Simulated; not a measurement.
# Sr2MnO4, PBE: a self-consistent calculation at fixed positions

Program: an electronic-structure code (development build), plane waves with its own PAW datasets. The cell is a slab in vacuum. It was generated, and needn't be a real material.

## Input

Lengths are in Å, energies in eV and positions fractional. Keys for the starting density, mixing and convergence are left out.

```yaml
crystal:
  lattice:
    - [3.813289, 0.0, 0.0]
    - [0.021074, -3.855395, 0.0]
    - [0.0, 0.0, 20.90061654]
  atoms:
    - { symbol: Sr, position: [0.721036, 0.249402, 0.59038161] }
    - { symbol: Sr, position: [0.738788, 0.251022, 0.41630286] }
    - { symbol: Mn, position: [0.22674, 0.749171, 0.50161168] }
    - { symbol: O, position: [0.231677, 0.263989, 0.5039122] }
    - { symbol: O, position: [0.731004, 0.747041, 0.50094178] }
    - { symbol: O, position: [0.266771, 0.759782, 0.40668657] }
    - { symbol: O, position: [0.214019, 0.716872, 0.59331343] }
kpoints:
  mp_grid: { grid: [5, 5, 1], shift: [0.0, 0.5, 0.0] }
magnetization:
  spin_polarized: true
scf:
  occupations: { method: fermi_dirac, width: 0.0188 }
hamiltonian:
  pseudopotentials: { kind: paw }
  xc: pbe
efield:
  axis: 3
  dipole_correction: true
basis:
  ecutwfc: 420
```

## Result

- Free energy: -13263.0758 eV per cell, -1894.7251 eV per atom (its zero depends on the PAW datasets)
- Energy extrapolated to zero smearing: -13263.0758 eV per cell
- Valence electrons: 59
- k-points at the start of the run: 13
- Spin: collinear
- Total spin moment of the cell: about 3.0 μB

Electrons near each atom are the smooth valence density's integral over a sphere (radii in Å: Sr 1.40, Mn 1.40, O 0.95). The spheres may overlap, only waves up to 11 Å⁻¹ are summed, and the values aren't ionic charges. The spin moments are the program's own, from other spheres that don't overlap.

| Atom | Electrons | Spin moment, μB |
|---|---|---|
| Sr 1 | 8.06 | 0.01 |
| Sr 2 | 8.07 | 0.01 |
| Mn 3 | 15.63 | 2.33 |
| O 4 | 5.72 | 0.05 |
| O 5 | 5.73 | 0.07 |
| O 6 | 5.58 | 0.04 |
| O 7 | 5.61 | 0.04 |

Long-wave Fourier components of the smooth valence density, as its integral over the cell times exp(-iG·r), in electrons:

| h k l | d, Å | Re | Im |
|---|---|---|---|
| 0 0 1 | 20.901 | -53.6 | 0.67 |
| 0 0 2 | 10.450 | 39.4 | -1.00 |
| 0 0 3 | 6.967 | -22.0 | 0.89 |
| 0 0 4 | 5.225 | 7.49 | -0.49 |
| 0 0 5 | 4.180 | -0.09 | 0.15 |
| 0 1 0 | 3.855 | -1.38 | 10.1 |
| 1 0 0 | 3.813 | 0.80 | -9.99 |
| 0 1 1 | 3.791 | 1.49 | -10.7 |
| 0 1 -1 | 3.791 | 0.99 | -9.24 |
| 1 0 1 | 3.751 | -0.92 | 10.5 |
| 1 0 -1 | 3.751 | -0.91 | 9.28 |
| 0 1 2 | 3.617 | -1.15 | 11.0 |
| 0 1 -2 | 3.617 | -0.61 | 8.59 |
| 1 0 2 | 3.582 | 1.03 | -10.7 |

This state isn't known to be the ground state.
